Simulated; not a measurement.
# N2Co2I2, a composed functional: a self-consistent calculation at fixed positions

Program: an electronic-structure code (development build), plane waves with its own PAW datasets. The cell is a known structure type with other elements put in, at an estimated volume. It was generated, and needn't be a real material.

## Input

Lengths are in Å, energies in eV and positions fractional. Keys for the starting density, mixing and convergence are left out.

```yaml
crystal:
  lattice:
    - [3.881935, 0.0, 0.0]
    - [0.0, 3.46232, 0.0]
    - [0.0, 0.0, 8.820789]
  atoms:
    - { symbol: "N", position: [0.0, 0.0, 0.97] }
    - { symbol: "N", position: [0.5, 0.5, 0.03] }
    - { symbol: Co, position: [0.0, 0.5, 0.08], spin: 3.0 }
    - { symbol: Co, position: [0.5, 0.0, 0.92], spin: -3.0 }
    - { symbol: I, position: [0.0, 0.0, 0.315] }
    - { symbol: I, position: [0.5, 0.5, 0.685] }
kpoints:
  mp_grid: { grid: [5, 5, 2], shift: [0, 0, 0] }
magnetization:
  spin_polarized: true
scf:
  occupations: { method: fermi_dirac }
hamiltonian:
  pseudopotentials: { kind: paw }
  xc:
    exchange: pbe
    correlation: pbe
    exx: [{ coeff: 0.31, omega: 0.554 }, { coeff: 0.122 }]
basis:
  ecutwfc: 420
```

## Result

- Free energy: -26047.8647 eV per cell, -4341.3108 eV per atom (its zero depends on the PAW datasets)
- Energy extrapolated to zero smearing: -26047.8579 eV per cell
- Valence electrons: 78
- k-points at the start of the run: 18
- Spin: collinear
- Total spin moment of the cell: about 0.0 μB

Electrons near each atom are the smooth valence density's integral over a sphere (radii in Å: N 1.02, Co 1.39, I 1.40). The spheres may overlap, only waves up to 11 Å⁻¹ are summed, and the values aren't ionic charges. The spin moments are the program's own, from other spheres that don't overlap.

| Atom | Electrons | Spin moment, μB |
|---|---|---|
| N 1 | 4.72 | -0.61 |
| N 2 | 4.72 | 0.61 |
| Co 3 | 17.07 | 0.67 |
| Co 4 | 17.07 | -0.67 |
| I 5 | 15.04 | -0.14 |
| I 6 | 15.04 | 0.14 |

Long-wave Fourier components of the smooth valence density, as its integral over the cell times exp(-iG·r), in electrons:

| h k l | d, Å | Re | Im |
|---|---|---|---|
| 0 0 1 | 8.821 | 25.3 | 0.00 |
| 0 0 2 | 4.410 | 5.39 | 0.00 |
| 1 0 1 | 3.553 | 0.00 | -32.5 |
| 1 0 -1 | 3.553 | 0.00 | 32.5 |
| 0 1 1 | 3.223 | 0.00 | -5.88 |
| 0 1 -1 | 3.223 | 0.00 | 5.88 |
| 0 0 3 | 2.940 | 25.8 | 0.00 |
| 1 0 2 | 2.914 | 0.00 | -4.12 |
| 1 0 -2 | 2.914 | 0.00 | 4.12 |
| 0 1 2 | 2.723 | 0.00 | 35.9 |
| 0 1 -2 | 2.723 | 0.00 | -35.9 |
| 1 1 0 | 2.584 | 0.20 | 0.00 |
| 1 -1 0 | 2.584 | 0.20 | 0.00 |
| 1 1 1 | 2.480 | -21.0 | 0.00 |

This state isn't known to be the ground state.
